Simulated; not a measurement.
# Cr2O2Br2, r2SCAN +U: a self-consistent calculation at fixed positions

Program: an electronic-structure code (development build), plane waves with its own PAW datasets. The cell is strained, with displaced atoms. It was generated, and needn't be a real material.

## Input

Lengths are in Å, energies in eV and positions fractional. Keys for the starting density, mixing and convergence are left out.

```yaml
crystal:
  lattice:
    - [3.737282, 0.013479, 0.027999]
    - [0.011277, 3.120218, -0.017775]
    - [0.060593, -0.045977, 8.072519]
  atoms:
    - { symbol: Cr, position: [0.215152, 0.219855, 0.116585], spin: 3.0 }
    - { symbol: Cr, position: [0.639817, 0.733552, 0.879754], spin: -3.0 }
    - { symbol: O, position: [0.222087, 0.771576, 0.947152], spin: 0.0 }
    - { symbol: O, position: [0.722965, 0.191644, 0.045606], spin: 0.0 }
    - { symbol: Br, position: [0.230052, 0.713127, 0.315869], spin: 0.0 }
    - { symbol: Br, position: [0.730884, 0.279483, 0.691676], spin: 0.0 }
kpoints:
  mp_grid: { grid: [5, 6, 3], shift: [0.0, 0.0, 0.5] }
magnetization:
  spin_polarized: true
scf:
  occupations: { method: methfessel_paxton, width: 0.0122 }
hamiltonian:
  pseudopotentials: { kind: paw }
  xc: r2scan
  hubbard:
    projectors: all-electron-ortho-atomic
    sites: [{ species: Cr, l: d, u_eff: 1.52 }]
basis:
  ecutwfc: 500
```

## Result

- Free energy: -13488.7168 eV per cell, -2248.1195 eV per atom (its zero depends on the PAW datasets)
- Energy extrapolated to zero smearing: -13488.7168 eV per cell
- Valence electrons: 54
- k-points at the start of the run: 46
- Spin: collinear
- Total spin moment of the cell: about 0.0 μB

Electrons near each atom are the smooth valence density's integral over a sphere (radii in Å: Cr 1.40, O 0.95, Br 1.40). The spheres may overlap, only waves up to 11 Å⁻¹ are summed, and the values aren't ionic charges. The spin moments are the program's own, from other spheres that don't overlap.

| Atom | Electrons | Spin moment, μB |
|---|---|---|
| Cr 1 | 14.17 | 2.34 |
| Cr 2 | 14.89 | -2.00 |
| O 3 | 5.93 | -0.04 |
| O 4 | 5.81 | 0.00 |
| Br 5 | 6.42 | 0.00 |
| Br 6 | 6.52 | 0.00 |

Long-wave Fourier components of the smooth valence density, as its integral over the cell times exp(-iG·r), in electrons:

| h k l | d, Å | Re | Im |
|---|---|---|---|
| 0 0 1 | 8.071 | 25.5 | 0.58 |
| 0 0 2 | 4.036 | 3.99 | 0.73 |
| 1 0 0 | 3.737 | -4.41 | -2.10 |
| 1 0 1 | 3.411 | -18.4 | -7.57 |
| 1 0 -1 | 3.372 | 12.2 | 4.70 |
| 0 1 0 | 3.120 | 1.79 | 0.39 |
| 0 1 -1 | 2.921 | 13.0 | 2.01 |
| 0 1 1 | 2.899 | -6.73 | -1.91 |
| 1 0 2 | 2.763 | -7.30 | -6.66 |
| 1 0 -2 | 2.722 | 7.05 | 5.77 |
| 0 0 3 | 2.691 | -1.53 | -0.30 |
| 0 1 -2 | 2.482 | 25.3 | 2.66 |
| 0 1 2 | 2.455 | -20.4 | -3.08 |
| 1 1 0 | 2.404 | -2.45 | -6.28 |

This state isn't known to be the ground state.
